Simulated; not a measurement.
# Cd6Zr2, a composed functional: a self-consistent calculation at fixed positions

Program: an electronic-structure code (development build), plane waves with its own PAW datasets. The cell is strained, with displaced atoms. It was generated, and needn't be a real material.

## Input

Lengths are in Å, energies in eV and positions fractional. Keys for the starting density, mixing and convergence are left out.

```yaml
crystal:
  lattice:
    - [4.404905, 0.038222, -0.007361]
    - [0.038222, 4.46516, 0.015608]
    - [-0.014362, 0.030452, 8.696356]
  atoms:
    - { symbol: Cd, position: [0.98912, 0.533628, 0.247106] }
    - { symbol: Cd, position: [0.977289, 0.500103, 0.748338] }
    - { symbol: Cd, position: [0.520856, 0.045741, 0.200278] }
    - { symbol: Cd, position: [0.596404, 0.968334, 0.725757] }
    - { symbol: Cd, position: [0.539162, 0.511172, 0.00703] }
    - { symbol: Cd, position: [0.519842, 0.488119, 0.500285] }
    - { symbol: Zr, position: [0.032249, 0.002947, 0.02213] }
    - { symbol: Zr, position: [0.068753, 0.00622, 0.452263] }
kpoints:
  mp_grid: { grid: [4, 4, 2], shift: [0.0, 0.0, 0.5] }
magnetization:
  spin_polarized: false
scf:
  occupations: { method: fermi_dirac }
  lower_state_search: "off"
hamiltonian:
  pseudopotentials: { kind: paw }
  xc: { exchange: rpbe, correlation: pbe }
basis:
  ecutwfc: 420
```

## Result

- Free energy: -57956.4393 eV per cell, -7244.5549 eV per atom (its zero depends on the PAW datasets)
- Energy extrapolated to zero smearing: -57956.3488 eV per cell
- Valence electrons: 144
- k-points at the start of the run: 16
- Spin: not polarised

Electrons near each atom are the smooth valence density's integral over a sphere (radii in Å: Cd 1.40, Zr 1.40). The spheres may overlap, only waves up to 11 Å⁻¹ are summed, and the values aren't ionic charges.

| Atom | Electrons |
|---|---|
| Cd 1 | 18.97 |
| Cd 2 | 18.79 |
| Cd 3 | 19.06 |
| Cd 4 | 18.80 |
| Cd 5 | 18.89 |
| Cd 6 | 18.82 |
| Zr 7 | 10.03 |
| Zr 8 | 9.92 |

Long-wave Fourier components of the smooth valence density, as its integral over the cell times exp(-iG·r), in electrons:

| h k l | d, Å | Re | Im |
|---|---|---|---|
| 0 0 1 | 8.696 | 3.46 | -4.87 |
| 0 1 0 | 4.465 | -16.6 | 1.49 |
| 1 0 0 | 4.404 | -13.5 | 15.7 |
| 0 0 2 | 4.348 | -14.0 | -14.5 |
| 0 1 1 | 3.983 | -1.58 | -1.58 |
| 0 1 -1 | 3.960 | 6.58 | 2.85 |
| 1 0 -1 | 3.935 | 7.53 | 3.28 |
| 1 0 1 | 3.924 | -10.6 | 2.09 |
| 1 1 0 | 3.163 | -14.4 | 2.01 |
| 0 1 2 | 3.126 | -14.2 | -10.8 |
| 1 -1 0 | 3.109 | -11.4 | -6.57 |
| 0 1 -2 | 3.104 | -11.8 | 5.33 |
| 1 0 -2 | 3.100 | -27.1 | -23.3 |
| 1 0 2 | 3.089 | -17.4 | 3.26 |

This state isn't known to be the ground state.
